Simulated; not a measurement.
# HgO2F, PBE: a self-consistent calculation at fixed positions

Program: an electronic-structure code (development build), plane waves with its own PAW datasets. The system is an isolated atom, molecule or cluster in a periodic box.

## Input

Lengths are in Å, energies in eV and positions fractional. Keys for the starting density, mixing and convergence are left out.

```yaml
crystal:
  lattice:
    - [13.594163, 0.0, 0.0]
    - [0.0, 13.594163, 0.0]
    - [0.0, 0.0, 13.594163]
  atoms:
    - { symbol: Hg, position: [0.5, 0.5, 0.5] }
    - { symbol: O, position: [0.625643197, 0.5, 0.5] }
    - { symbol: O, position: [0.437178401, 0.608810201, 0.5] }
    - { symbol: F, position: [0.428406392, 0.375996233, 0.5] }
kpoints:
  mp_grid: { grid: [1, 1, 1], shift: [0.0, 0.0, 0.0] }
magnetization:
  spin_polarized: false
scf:
  occupations: { method: gaussian, width: 0.0133 }
  lower_state_search: "off"
hamiltonian:
  pseudopotentials: { kind: paw }
  xc: pbe
basis:
  ecutwfc: 420
```

## Result

- Free energy: -15744.4234 eV per cell, -3936.1059 eV per atom (its zero depends on the PAW datasets)
- Energy extrapolated to zero smearing: -15744.4197 eV per cell
- Valence electrons: 39
- k-points at the start of the run: 1
- Spin: not polarised

Electrons near each atom are the smooth valence density's integral over a sphere (radii in Å: Hg 1.40, O 0.95, F 0.96). The spheres may overlap, only waves up to 11 Å⁻¹ are summed, and the values aren't ionic charges.

| Atom | Electrons |
|---|---|
| Hg 1 | 19.83 |
| O 2 | 5.63 |
| O 3 | 5.63 |
| F 4 | 6.63 |

Long-wave Fourier components of the smooth valence density, as its integral over the cell times exp(-iG·r), in electrons:

| h k l | d, Å | Re | Im |
|---|---|---|---|
| 0 0 1 | 13.594 | -38.2 | 0.00 |
| 0 1 0 | 13.594 | -34.7 | -1.12 |
| 1 0 0 | 13.594 | -35.2 | -1.10 |
| 0 1 1 | 9.613 | 34.0 | 1.12 |
| 0 1 -1 | 9.613 | 34.0 | 1.12 |
| 1 0 1 | 9.613 | 34.4 | 1.09 |
| 1 0 -1 | 9.613 | 34.4 | 1.09 |
| 1 1 0 | 9.613 | 30.7 | 0.60 |
| 1 -1 0 | 9.613 | 32.1 | -1.24 |
| 1 1 1 | 7.849 | -30.0 | -0.62 |
| 1 1 -1 | 7.849 | -30.0 | -0.62 |
| 1 -1 1 | 7.849 | -31.4 | 1.23 |
| 1 -1 -1 | 7.849 | -31.4 | 1.23 |
| 0 0 2 | 6.797 | 35.9 | 0.00 |

This state isn't known to be the ground state.
